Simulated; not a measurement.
# C2H4, r2SCAN: a self-consistent calculation at fixed positions

Program: an electronic-structure code (development build), plane waves with its own PAW datasets. The system is an isolated atom, molecule or cluster in a periodic box.

## Input

Lengths are in Å, energies in eV and positions fractional. Keys for the starting density, mixing and convergence are left out.

```yaml
crystal:
  lattice:
    - [13.113446, 0.0, 0.0]
    - [0.0, 13.814938, 0.0]
    - [0.0, 0.0, 13.820106]
  atoms:
    - { symbol: C, position: [0.495488399, 0.536256964, 0.465991941] }
    - { symbol: C, position: [0.504772895, 0.458460417, 0.529076154] }
    - { symbol: H, position: [0.432451559, 0.589507362, 0.475833776] }
    - { symbol: H, position: [0.545124267, 0.538618647, 0.410339134] }
    - { symbol: H, position: [0.567548441, 0.410492638, 0.517595557] }
    - { symbol: H, position: [0.458397346, 0.45176186, 0.589660866] }
kpoints:
  mp_grid: { grid: [1, 1, 1], shift: [0.0, 0.0, 0.0] }
magnetization:
  spin_polarized: false
scf:
  occupations: { method: fermi_dirac, width: 0.0825 }
  lower_state_search: "off"
hamiltonian:
  pseudopotentials: { kind: paw }
  xc: r2scan
basis:
  ecutwfc: 500
```

## Result

- Free energy: -566.6682 eV per cell, -94.4447 eV per atom (its zero depends on the PAW datasets)
- Energy extrapolated to zero smearing: -566.6682 eV per cell
- Valence electrons: 12
- k-points at the start of the run: 1
- Spin: not polarised

Electrons near each atom are the smooth valence density's integral over a sphere (radii in Å: C 1.06, H 0.66). The spheres may overlap, only waves up to 11 Å⁻¹ are summed, and the values aren't ionic charges.

| Atom | Electrons |
|---|---|
| C 1 | 4.51 |
| C 2 | 4.53 |
| H 3 | 0.84 |
| H 4 | 0.98 |
| H 5 | 0.90 |
| H 6 | 0.94 |

Long-wave Fourier components of the smooth valence density, as its integral over the cell times exp(-iG·r), in electrons:

| h k l | d, Å | Re | Im |
|---|---|---|---|
| 0 0 1 | 13.820 | -11.2 | -0.16 |
| 0 1 0 | 13.815 | -11.1 | -0.18 |
| 1 0 0 | 13.113 | -11.4 | 0.02 |
| 0 1 1 | 9.771 | 11.1 | 0.34 |
| 0 1 -1 | 9.771 | 9.68 | 0.02 |
| 1 0 1 | 9.513 | 10.8 | 0.13 |
| 1 0 -1 | 9.513 | 10.6 | -0.17 |
| 1 1 0 | 9.511 | 10.9 | 0.15 |
| 1 -1 0 | 9.511 | 10.3 | -0.20 |
| 1 1 1 | 7.835 | -11.0 | -0.31 |
| 1 1 -1 | 7.835 | -9.45 | 0.01 |
| 1 -1 1 | 7.835 | -9.03 | 0.06 |
| 1 -1 -1 | 7.835 | -10.3 | 0.34 |
| 0 0 2 | 6.910 | 9.25 | 0.28 |

This state isn't known to be the ground state.
